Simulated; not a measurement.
# Pt4S12N4Se, BLYP: a self-consistent calculation at fixed positions

Program: an electronic-structure code (development build), plane waves with its own PAW datasets. The cell is a crystal's, with a point defect. It was generated, and needn't be a real material.

## Input

Lengths are in Å, energies in eV and positions fractional. Keys for the starting density, mixing and convergence are left out.

```yaml
crystal:
  lattice:
    - [9.231112, -0.018554, -0.017962]
    - [-0.018554, 9.298817, -0.019233]
    - [-0.008981, -0.009617, 4.629733]
  atoms:
    - { symbol: Pt, position: [0.986357, 0.008547, 0.977415] }
    - { symbol: Pt, position: [0.993261, 0.496297, 0.983808] }
    - { symbol: Pt, position: [0.50519, 0.997173, 0.002493] }
    - { symbol: Pt, position: [0.51374, 0.50404, 0.998534] }
    - { symbol: S, position: [0.987107, 0.236001, 0.485915] }
    - { symbol: S, position: [0.02375, 0.758846, 0.470261] }
    - { symbol: S, position: [0.511325, 0.23489, 0.47849] }
    - { symbol: S, position: [0.487928, 0.762045, 0.508986] }
    - { symbol: S, position: [0.251033, 0.009606, 0.529881] }
    - { symbol: S, position: [0.248005, 0.479379, 0.468984] }
    - { symbol: S, position: [0.763189, 0.981834, 0.516252] }
    - { symbol: S, position: [0.751437, 0.515764, 0.473025] }
    - { symbol: S, position: [0.276845, 0.23164, 0.997267] }
    - { symbol: S, position: [0.257421, 0.763409, 0.971866] }
    - { symbol: S, position: [0.752607, 0.255453, 0.008217] }
    - { symbol: S, position: [0.744115, 0.741443, 0.024405] }
    - { symbol: "N", position: [0.239476, 0.236139, 0.492177] }
    - { symbol: "N", position: [0.240601, 0.755879, 0.487231] }
    - { symbol: "N", position: [0.746704, 0.262389, 0.481316] }
    - { symbol: "N", position: [0.752172, 0.726849, 0.48934] }
    - { symbol: Se, position: [0.506008, 0.023744, 0.47434] }
kpoints:
  mp_grid: { grid: [2, 2, 4], shift: [0.5, 0.5, 0.5] }
magnetization:
  spin_polarized: false
scf:
  occupations: { method: fermi_dirac }
  lower_state_search: "off"
hamiltonian:
  pseudopotentials: { kind: paw }
  xc: blyp
basis:
  ecutwfc: 420
```

## Result

- Free energy: -68062.8643 eV per cell, -3241.0888 eV per atom (its zero depends on the PAW datasets)
- Energy extrapolated to zero smearing: -68062.4283 eV per cell
- Valence electrons: 180
- k-points at the start of the run: 8
- Spin: not polarised

Electrons near each atom are the smooth valence density's integral over a sphere (radii in Å: Pt 1.40, S 1.32, N 1.02, Se 1.40). The spheres may overlap, only waves up to 11 Å⁻¹ are summed, and the values aren't ionic charges.

| Atom | Electrons |
|---|---|
| Pt 1 | 16.41 |
| Pt 2 | 16.38 |
| Pt 3 | 17.02 |
| Pt 4 | 16.40 |
| S 5 | 4.88 |
| S 6 | 4.98 |
| S 7 | 5.52 |
| S 8 | 5.02 |
| S 9 | 5.12 |
| S 10 | 4.83 |
| S 11 | 5.01 |
| S 12 | 5.03 |
| S 13 | 4.89 |
| S 14 | 4.87 |
| S 15 | 4.89 |
| S 16 | 4.90 |
| N 17 | 4.41 |
| N 18 | 4.45 |
| N 19 | 4.41 |
| N 20 | 4.47 |
| Se 21 | 16.10 |

Long-wave Fourier components of the smooth valence density, as its integral over the cell times exp(-iG·r), in electrons:

| h k l | d, Å | Re | Im |
|---|---|---|---|
| 0 1 0 | 9.299 | 16.8 | -2.69 |
| 1 0 0 | 9.231 | -15.3 | 4.42 |
| 1 -1 0 | 6.564 | -14.4 | -3.32 |
| 1 1 0 | 6.538 | -14.2 | -1.95 |
| 0 2 0 | 4.649 | 37.3 | -6.09 |
| 0 0 1 | 4.630 | 11.6 | -1.84 |
| 2 0 0 | 4.615 | 37.1 | -0.05 |
| 1 -2 0 | 4.159 | -12.3 | 0.81 |
| 0 1 -1 | 4.151 | -11.9 | 0.58 |
| 1 2 0 | 4.146 | -10.4 | 7.18 |
| 1 0 -1 | 4.145 | 8.83 | -1.57 |
| 2 -1 0 | 4.141 | 12.1 | 5.14 |
| 0 1 1 | 4.138 | -13.6 | 1.86 |
| 1 0 1 | 4.132 | 12.3 | 7.75 |

This state isn't known to be the ground state.
